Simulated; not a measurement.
# NiO, r2SCAN: a self-consistent calculation at fixed positions

Program: an electronic-structure code (development build), plane waves with its own PAW datasets. The cell is a known structure type with other elements put in, at an estimated volume. It was generated, and needn't be a real material.

## Input

Lengths are in Å, energies in eV and positions fractional. Keys for the starting density, mixing and convergence are left out.

```yaml
crystal:
  lattice:
    - [0.0, 2.06670819, 2.06670819]
    - [2.06670819, 0.0, 2.06670819]
    - [2.06670819, 2.06670819, 0.0]
  atoms:
    - { symbol: Ni, position: [0.0, 0.0, 0.0], spin: 2.0 }
    - { symbol: O, position: [0.5, 0.5, 0.5] }
kpoints:
  mp_grid: { grid: [7, 7, 7], shift: [0.0, 0.0, 0.0] }
magnetization:
  spin_polarized: true
scf:
  occupations: { method: fermi_dirac }
hamiltonian:
  pseudopotentials: { kind: paw }
  xc: r2scan
basis:
  ecutwfc: 500
```

## Result

- Free energy: -6413.4196 eV per cell, -3206.7098 eV per atom (its zero depends on the PAW datasets)
- Energy extrapolated to zero smearing: -6413.4192 eV per cell
- Valence electrons: 24
- k-points at the start of the run: 20
- Spin: collinear
- Total spin moment of the cell: about 2.0 μB

Electrons near each atom are the smooth valence density's integral over a sphere (radii in Å: Ni 1.38, O 0.95). The spheres may overlap, only waves up to 11 Å⁻¹ are summed, and the values aren't ionic charges. The spin moments are the program's own, from other spheres that don't overlap.

| Atom | Electrons | Spin moment, μB |
|---|---|---|
| Ni 1 | 17.79 | 1.66 |
| O 2 | 5.78 | 0.29 |

Long-wave Fourier components of the smooth valence density, as its integral over the cell times exp(-iG·r), in electrons:

| h k l | d, Å | Re | Im |
|---|---|---|---|
| 0 0 1 | 2.386 | 8.17 | 0.00 |
| 0 1 0 | 2.386 | 8.17 | 0.00 |
| 1 0 0 | 2.386 | 8.17 | 0.00 |
| 1 1 1 | 2.386 | 8.17 | 0.00 |
| 0 1 1 | 2.067 | 13.9 | 0.00 |
| 1 0 1 | 2.067 | 13.9 | 0.00 |
| 1 1 0 | 2.067 | 13.9 | 0.00 |
| 0 1 -1 | 1.461 | 9.34 | 0.00 |
| 1 0 -1 | 1.461 | 9.34 | 0.00 |
| 1 1 2 | 1.461 | 9.34 | 0.00 |
| 1 2 1 | 1.461 | 9.34 | 0.00 |
| 1 -1 0 | 1.461 | 9.34 | 0.00 |
| 2 1 1 | 1.461 | 9.34 | 0.00 |
| 0 1 2 | 1.246 | 4.95 | 0.00 |

This state isn't known to be the ground state.
